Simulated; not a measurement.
# LaMn2O3, a composed functional: a self-consistent calculation at fixed positions

Program: an electronic-structure code (development build), plane waves with its own PAW datasets. The cell is a known structure type with other elements put in, at an estimated volume. It was generated, and needn't be a real material.

## Input

Lengths are in Å, energies in eV and positions fractional. Keys for the starting density, mixing and convergence are left out.

```yaml
crystal:
  lattice:
    - [0.0, 0.0, 3.433754]
    - [0.0, -4.239024, 0.0]
    - [5.300955, 2.119512, -1.716877]
  atoms:
    - { symbol: La, position: [0.5, 0.0, 0.0] }
    - { symbol: Mn, position: [0.1883, 0.6883, 0.3766], spin: 4.5 }
    - { symbol: Mn, position: [0.8117, 0.3117, 0.6234], spin: -4.5 }
    - { symbol: O, position: [0.203, 0.203, 0.406] }
    - { symbol: O, position: [0.797, 0.797, 0.594] }
    - { symbol: O, position: [0.0, 0.5, 0.0] }
kpoints:
  mp_grid: { grid: [6, 5, 4], shift: [0, 0, 0] }
magnetization:
  spin_polarized: true
scf:
  occupations: { method: gaussian, width: 0.0288 }
hamiltonian:
  pseudopotentials: { kind: paw }
  xc: { exchange: pbe, correlation: pbe, exx: { coeff: 0.237 } }
total_charge: 1
basis:
  ecutwfc: 420
```

## Result

- Free energy: -15771.0450 eV per cell, -2628.5075 eV per atom (its zero depends on the PAW datasets)
- Energy extrapolated to zero smearing: -15771.0450 eV per cell
- Valence electrons: 58
- k-points at the start of the run: 62
- Spin: collinear
- Total spin moment of the cell: about 0.0 μB

Electrons near each atom are the smooth valence density's integral over a sphere (radii in Å: La 1.40, Mn 1.40, O 0.95). The spheres may overlap, only waves up to 11 Å⁻¹ are summed, and the values aren't ionic charges. The spin moments are the program's own, from other spheres that don't overlap.

| Atom | Electrons | Spin moment, μB |
|---|---|---|
| La 1 | 7.94 | 0.00 |
| Mn 2 | 14.50 | 3.93 |
| Mn 3 | 14.50 | -3.93 |
| O 4 | 5.72 | -0.01 |
| O 5 | 5.72 | 0.01 |
| O 6 | 5.69 | 0.00 |

Long-wave Fourier components of the smooth valence density, as its integral over the cell times exp(-iG·r), in electrons:

| h k l | d, Å | Re | Im |
|---|---|---|---|
| 0 0 1 | 5.301 | -14.8 | 0.00 |
| 0 1 0 | 3.936 | -5.35 | 0.00 |
| 0 1 -1 | 3.936 | -5.35 | 0.00 |
| 1 0 0 | 3.267 | 11.3 | 0.00 |
| 1 0 -1 | 3.267 | 11.3 | 0.00 |
| 0 1 1 | 2.714 | 10.3 | 0.00 |
| 0 1 -2 | 2.714 | 10.3 | 0.00 |
| 1 1 -1 | 2.668 | -18.3 | 0.00 |
| 1 -1 0 | 2.668 | -18.3 | 0.00 |
| 0 0 2 | 2.651 | 10.8 | 0.00 |
| 1 0 1 | 2.463 | -21.6 | 0.00 |
| 1 0 -2 | 2.463 | -21.6 | 0.00 |
| 1 1 0 | 2.383 | 0.20 | 0.00 |
| 1 1 -2 | 2.383 | 0.20 | 0.00 |

This state isn't known to be the ground state.
